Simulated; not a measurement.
# Si2Hf2S2, r2SCAN: a self-consistent calculation at fixed positions

Program: an electronic-structure code (development build), plane waves with its own PAW datasets. The cell is a known structure type with other elements put in, then strained and with its atoms displaced. It was generated, and needn't be a real material.

## Input

Lengths are in Å, energies in eV and positions fractional. Keys for the starting density, mixing and convergence are left out.

```yaml
crystal:
  lattice:
    - [3.620463, -0.020828, 0.011098]
    - [-0.020828, 3.631653, 0.006916]
    - [0.024409, 0.015212, 8.001434]
  atoms:
    - { symbol: Si, position: [0.002149, 0.980836, 0.990164] }
    - { symbol: Si, position: [0.503613, 0.508843, 0.998677] }
    - { symbol: Hf, position: [0.014109, 0.471286, 0.280472] }
    - { symbol: Hf, position: [0.458926, 0.991482, 0.719801] }
    - { symbol: S, position: [0.023124, 0.516162, 0.619739] }
    - { symbol: S, position: [0.504846, 0.971502, 0.387157] }
kpoints:
  mp_grid: { grid: [5, 5, 3], shift: [0.0, 0.0, 0.0] }
magnetization:
  spin_polarized: false
scf:
  occupations: { method: methfessel_paxton, width: 0.0294 }
  lower_state_search: "off"
hamiltonian:
  pseudopotentials: { kind: paw }
  xc: r2scan
basis:
  ecutwfc: 500
```

## Result

- Free energy: -34562.7798 eV per cell, -5760.4633 eV per atom (its zero depends on the PAW datasets)
- Energy extrapolated to zero smearing: -34562.7799 eV per cell
- Valence electrons: 72
- k-points at the start of the run: 38
- Spin: not polarised

Electrons near each atom are the smooth valence density's integral over a sphere (radii in Å: Si 1.40, Hf 1.40, S 1.32). The spheres may overlap, only waves up to 11 Å⁻¹ are summed, and the values aren't ionic charges.

| Atom | Electrons |
|---|---|
| Si 1 | 3.50 |
| Si 2 | 3.50 |
| Hf 3 | 23.86 |
| Hf 4 | 24.00 |
| S 5 | 5.56 |
| S 6 | 5.52 |

Long-wave Fourier components of the smooth valence density, as the integral over the cell of the density times exp(-iG·r), in electrons:

| h k l | d, Å | Re | Im |
|---|---|---|---|
| 0 0 1 | 8.001 | -10.4 | 0.43 |
| 0 0 2 | 4.001 | -32.9 | 0.29 |
| 0 1 0 | 3.631 | 0.27 | -1.16 |
| 1 0 0 | 3.620 | 0.51 | -7.09 |
| 0 1 1 | 3.312 | -4.19 | 32.0 |
| 1 0 1 | 3.306 | 3.40 | -29.9 |
| 0 1 -1 | 3.302 | 4.01 | -31.8 |
| 1 0 -1 | 3.291 | -3.44 | 32.7 |
| 0 1 2 | 2.694 | 1.13 | -5.35 |
| 1 0 2 | 2.693 | -1.99 | 12.6 |
| 0 1 -2 | 2.684 | -1.32 | 9.54 |
| 1 0 -2 | 2.676 | 0.78 | -2.35 |
| 0 0 3 | 2.667 | 20.8 | -0.06 |
| 1 -1 0 | 2.579 | -32.8 | 1.39 |

This state isn't known to be the ground state.
